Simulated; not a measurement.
# Lu2ClP, a composed functional: a self-consistent calculation at fixed positions

Program: an electronic-structure code (development build), plane waves with its own PAW datasets. The cell is a known structure type with other elements put in, at an estimated volume, with no exact symmetry. It was generated, and needn't be a real material.

## Input

Lengths are in Å, energies in eV and positions fractional. Keys for the starting density, mixing and convergence are left out.

```yaml
crystal:
  lattice:
    - [3.93868807, 0.04814203, -0.02170773]
    - [-1.92765195, 3.50704383, 0.08968561]
    - [-1.99270113, 1.30918449, 6.99675818]
  atoms:
    - { symbol: Lu, position: [0.228676, 0.772634, 0.685712] }
    - { symbol: Lu, position: [0.771183, 0.236058, 0.307464] }
    - { symbol: Cl, position: [0.998015, 0.998608, 0.001198] }
    - { symbol: P, position: [0.504937, 0.495, 0.494989] }
kpoints:
  mp_grid: { grid: [5, 5, 3], shift: [0.5, 0.0, 0.5] }
magnetization:
  spin_polarized: false
scf:
  occupations: { method: methfessel_paxton, width: 0.0815 }
  lower_state_search: "off"
hamiltonian:
  pseudopotentials: { kind: paw }
  xc: { exchange: { b88: 0.64, rpbe: 0.36 }, correlation: vwn5 }
basis:
  ecutwfc: 420
```

## Result

- Free energy: -31566.9259 eV per cell, -7891.7315 eV per atom (its zero depends on the PAW datasets)
- Energy extrapolated to zero smearing: -31566.9255 eV per cell
- Valence electrons: 62
- k-points at the start of the run: 38
- Spin: not polarised

Electrons near each atom are the smooth valence density's integral over a sphere (radii in Å: Lu 1.40, Cl 1.28, P 1.39). The spheres may overlap, only waves up to 11 Å⁻¹ are summed, and the values aren't ionic charges.

| Atom | Electrons |
|---|---|
| Lu 1 | 22.94 |
| Lu 2 | 22.95 |
| Cl 3 | 6.25 |
| P 4 | 4.94 |

Long-wave Fourier components of the smooth valence density, as its integral over the cell times exp(-iG·r), in electrons:

| h k l | d, Å | Re | Im |
|---|---|---|---|
| 0 0 1 | 6.954 | -15.4 | -0.55 |
| 0 0 2 | 3.477 | -19.9 | -1.06 |
| 0 1 0 | 3.453 | 6.06 | -0.16 |
| 1 0 0 | 3.434 | 6.71 | 0.14 |
| 0 1 1 | 3.388 | -28.9 | 0.37 |
| 1 -1 -1 | 3.376 | 6.69 | 0.30 |
| 1 0 -1 | 3.285 | -28.7 | 0.67 |
| 1 -1 0 | 3.205 | -28.5 | -1.08 |
| 1 0 1 | 2.908 | 34.5 | 0.66 |
| 1 -1 -2 | 2.893 | 34.2 | -0.60 |
| 0 1 -1 | 2.863 | 34.3 | -1.38 |
| 0 1 2 | 2.756 | 21.5 | 0.13 |
| 1 0 -2 | 2.655 | 20.4 | -0.58 |
| 1 -1 1 | 2.597 | 20.0 | 0.96 |

This state isn't known to be the ground state.
